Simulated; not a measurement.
# Ge6Mn6Sc, r2SCAN: a self-consistent calculation at fixed positions

Program: an electronic-structure code (development build), plane waves with its own PAW datasets. The cell matches entry 1521310 of the Crystallography Open Database, at 1.026 times its volume per atom.

## Input

Lengths are in Å, energies in eV and positions fractional. Keys for the starting density, mixing and convergence are left out.

```yaml
crystal:
  lattice:
    - [5.206246, 0.0, 0.0]
    - [-2.603123, 4.508745, 0.0]
    - [0.0, 0.0, 8.146802]
  atoms:
    - { symbol: Ge, position: [0.0, 0.0, 0.166] }
    - { symbol: Ge, position: [0.0, 0.0, 0.834] }
    - { symbol: Mn, position: [0.5, 0.0, 0.252] }
    - { symbol: Mn, position: [0.5, 0.5, 0.252] }
    - { symbol: Mn, position: [0.0, 0.5, 0.252] }
    - { symbol: Mn, position: [0.0, 0.5, 0.748] }
    - { symbol: Mn, position: [0.5, 0.5, 0.748] }
    - { symbol: Mn, position: [0.5, 0.0, 0.748] }
    - { symbol: Sc, position: [0.0, 0.0, 0.5] }
    - { symbol: Ge, position: [0.3333, 0.6667, 0.0] }
    - { symbol: Ge, position: [0.6666, 0.3333, 0.0] }
    - { symbol: Ge, position: [0.3333, 0.6667, 0.5] }
    - { symbol: Ge, position: [0.6666, 0.3333, 0.5] }
kpoints:
  mp_grid: { grid: [4, 4, 3], shift: [0.0, 0.0, 0.0] }
magnetization:
  spin_polarized: false
scf:
  occupations: { method: methfessel_paxton, width: 0.0906 }
  lower_state_search: "off"
hamiltonian:
  pseudopotentials: { kind: paw }
  xc: r2scan
basis:
  ecutwfc: 500
```

## Result

- Free energy: -51380.3158 eV per cell, -3952.3320 eV per atom (its zero depends on the PAW datasets)
- Energy extrapolated to zero smearing: -51380.3184 eV per cell
- Valence electrons: 185
- k-points at the start of the run: 14
- Spin: not polarised

Electrons near each atom are the smooth valence density's integral over a sphere (radii in Å: Ge 1.40, Mn 1.40, Sc 1.40). The spheres may overlap, only waves up to 11 Å⁻¹ are summed, and the values aren't ionic charges.

| Atom | Electrons |
|---|---|
| Ge 1 | 12.99 |
| Ge 2 | 12.99 |
| Mn 3 | 14.78 |
| Mn 4 | 14.78 |
| Mn 5 | 14.78 |
| Mn 6 | 14.78 |
| Mn 7 | 14.78 |
| Mn 8 | 14.78 |
| Sc 9 | 9.47 |
| Ge 10 | 13.08 |
| Ge 11 | 13.08 |
| Ge 12 | 13.26 |
| Ge 13 | 13.26 |

Long-wave Fourier components of the smooth valence density, as its integral over the cell times exp(-iG·r), in electrons:

| h k l | d, Å | Re | Im |
|---|---|---|---|
| 0 0 1 | 8.147 | 2.18 | 0.00 |
| 0 1 0 | 4.509 | -16.9 | 0.00 |
| 1 0 0 | 4.509 | -16.9 | -0.01 |
| 1 -1 0 | 4.509 | -16.9 | -0.01 |
| 0 0 2 | 4.073 | -31.4 | 0.00 |
| 0 1 1 | 3.945 | 3.81 | 0.00 |
| 0 1 -1 | 3.945 | 3.81 | 0.00 |
| 1 0 1 | 3.945 | 3.81 | 0.00 |
| 1 0 -1 | 3.945 | 3.81 | 0.00 |
| 1 -1 1 | 3.945 | 3.81 | 0.00 |
| 1 -1 -1 | 3.945 | 3.81 | 0.00 |
| 0 1 2 | 3.023 | -1.71 | 0.00 |
| 0 1 -2 | 3.023 | -1.71 | 0.00 |
| 1 0 2 | 3.023 | -1.72 | -0.01 |

This state isn't known to be the ground state.
